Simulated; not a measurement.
# Zn3Br6, a composed functional: a self-consistent calculation at fixed positions

Program: an electronic-structure code (development build), plane waves with its own PAW datasets. The cell is a slab in vacuum. It was generated, and needn't be a real material.

## Input

Lengths are in Å, energies in eV and positions fractional. Keys for the starting density, mixing and convergence are left out.

```yaml
crystal:
  lattice:
    - [6.728573, 0.0, 0.0]
    - [-1.310069, -3.779021, 0.0]
    - [0.0, 0.0, 26.14226742]
  atoms:
    - { symbol: Zn, position: [0.985689, 0.087625, 0.32514395] }
    - { symbol: Zn, position: [0.88966, 0.483545, 0.44548881] }
    - { symbol: Zn, position: [0.785714, 0.947494, 0.57547585] }
    - { symbol: Br, position: [0.710506, 0.422926, 0.35147619] }
    - { symbol: Br, position: [0.561368, 0.807315, 0.49485939] }
    - { symbol: Br, position: [0.49296, 0.287342, 0.61312106] }
    - { symbol: Br, position: [0.15762, 0.116925, 0.41038959] }
    - { symbol: Br, position: [0.057928, 0.570488, 0.54773145] }
    - { symbol: Br, position: [0.955935, 0.956604, 0.67485605] }
kpoints:
  mp_grid: { grid: [3, 5, 1], shift: [0.5, 0.5, 0.0] }
magnetization:
  spin_polarized: false
scf:
  occupations: { method: fermi_dirac }
  lower_state_search: "off"
hamiltonian:
  pseudopotentials: { kind: paw }
  xc: { exchange: r2scan, correlation: pbesol }
efield:
  axis: 3
  dipole_correction: true
  amplitude: -0.051
basis:
  ecutwfc: 500
```

## Result

- Free energy: -26789.4321 eV per cell, -2976.6036 eV per atom (its zero depends on the PAW datasets)
- Energy extrapolated to zero smearing: -26789.2975 eV per cell
- Valence electrons: 78
- k-points at the start of the run: 8
- Spin: not polarised

Electrons near each atom are the smooth valence density's integral over a sphere (radii in Å: Zn 1.40, Br 1.40). The spheres may overlap, only waves up to 11 Å⁻¹ are summed, and the values aren't ionic charges.

| Atom | Electrons |
|---|---|
| Zn 1 | 10.85 |
| Zn 2 | 10.62 |
| Zn 3 | 10.75 |
| Br 4 | 6.06 |
| Br 5 | 6.05 |
| Br 6 | 5.94 |
| Br 7 | 6.08 |
| Br 8 | 6.02 |
| Br 9 | 5.84 |

Long-wave Fourier components of the smooth valence density, as its integral over the cell times exp(-iG·r), in electrons:

| h k l | d, Å | Re | Im |
|---|---|---|---|
| 0 0 1 | 26.142 | -59.1 | -5.82 |
| 0 0 2 | 13.071 | 19.1 | 4.33 |
| 0 0 3 | 8.714 | 9.76 | 3.59 |
| 0 0 4 | 6.536 | -12.7 | -9.55 |
| 1 0 0 | 6.357 | 22.8 | 20.5 |
| 1 0 1 | 6.177 | -14.6 | -25.0 |
| 1 0 -1 | 6.177 | -14.1 | -7.28 |
| 1 0 2 | 5.717 | 0.38 | 17.7 |
| 1 0 -2 | 5.717 | -3.77 | -4.47 |
| 0 0 5 | 5.229 | 2.26 | 6.48 |
| 1 0 3 | 5.136 | 3.86 | -5.41 |
| 1 0 -3 | 5.136 | 13.8 | 6.93 |
| 1 0 4 | 4.557 | 3.73 | -2.84 |
| 1 0 -4 | 4.557 | -9.00 | -2.08 |

This state isn't known to be the ground state.
